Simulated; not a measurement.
# Sr2Ga8, r2SCAN: a self-consistent calculation at fixed positions

Program: an electronic-structure code (development build), plane waves with its own PAW datasets. The cell is strained, with displaced atoms. It was generated, and needn't be a real material.

## Input

Lengths are in Å, energies in eV and positions fractional. Keys for the starting density, mixing and convergence are left out.

```yaml
crystal:
  lattice:
    - [-2.128842, 2.098983, 5.144026]
    - [4.348408, -0.022226, 0.046816]
    - [2.08439, 6.447821, -5.224984]
  atoms:
    - { symbol: Sr, position: [0.981189, 0.985705, 0.98513] }
    - { symbol: Sr, position: [0.501485, 0.013637, 0.504731] }
    - { symbol: Ga, position: [0.116885, 0.239469, 0.627382] }
    - { symbol: Ga, position: [0.624335, 0.234665, 0.132648] }
    - { symbol: Ga, position: [0.371399, 0.755326, 0.876263] }
    - { symbol: Ga, position: [0.872461, 0.755715, 0.36815] }
    - { symbol: Ga, position: [0.059453, 0.382859, 0.294522] }
    - { symbol: Ga, position: [0.561306, 0.387549, 0.81316] }
    - { symbol: Ga, position: [0.413147, 0.610699, 0.187722] }
    - { symbol: Ga, position: [0.929294, 0.602551, 0.691188] }
kpoints:
  mp_grid: { grid: [4, 5, 3], shift: [0.0, 0.5, 0.5] }
magnetization:
  spin_polarized: false
scf:
  occupations: { method: gaussian, width: 0.11 }
  lower_state_search: "off"
hamiltonian:
  pseudopotentials: { kind: paw }
  xc: r2scan
basis:
  ecutwfc: 500
```

## Result

- Free energy: -37436.6167 eV per cell, -3743.6617 eV per atom (its zero depends on the PAW datasets)
- Energy extrapolated to zero smearing: -37436.6105 eV per cell
- Valence electrons: 124
- k-points at the start of the run: 31
- Spin: not polarised

Electrons near each atom are the smooth valence density's integral over a sphere (radii in Å: Sr 1.40, Ga 1.40). The spheres may overlap, only waves up to 11 Å⁻¹ are summed, and the values aren't ionic charges.

| Atom | Electrons |
|---|---|
| Sr 1 | 8.09 |
| Sr 2 | 8.05 |
| Ga 3 | 12.20 |
| Ga 4 | 12.24 |
| Ga 5 | 12.25 |
| Ga 6 | 12.18 |
| Ga 7 | 12.36 |
| Ga 8 | 12.35 |
| Ga 9 | 12.36 |
| Ga 10 | 12.36 |

Long-wave Fourier components of the smooth valence density, as the integral over the cell of the density times exp(-iG·r), in electrons:

| h k l | d, Å | Re | Im |
|---|---|---|---|
| 0 0 1 | 7.954 | 1.72 | -0.01 |
| 1 0 0 | 5.327 | 0.97 | 0.39 |
| 1 0 -1 | 5.186 | -26.9 | -0.93 |
| 0 1 0 | 4.041 | -17.5 | -0.75 |
| 1 -1 -1 | 3.979 | -18.2 | -0.08 |
| 0 0 2 | 3.977 | -21.2 | -0.61 |
| 1 0 1 | 3.925 | -16.8 | -1.29 |
| 1 -1 0 | 3.805 | -1.81 | 0.96 |
| 0 1 1 | 3.801 | -0.83 | 1.48 |
| 1 0 -2 | 3.760 | -1.15 | 1.16 |
| 0 1 -1 | 3.432 | -0.72 | 1.04 |
| 1 -1 -2 | 3.355 | -1.41 | -4.07 |
| 1 -1 1 | 3.063 | 9.12 | 3.00 |
| 0 1 2 | 3.032 | 8.68 | 2.74 |

This state isn't known to be the ground state.
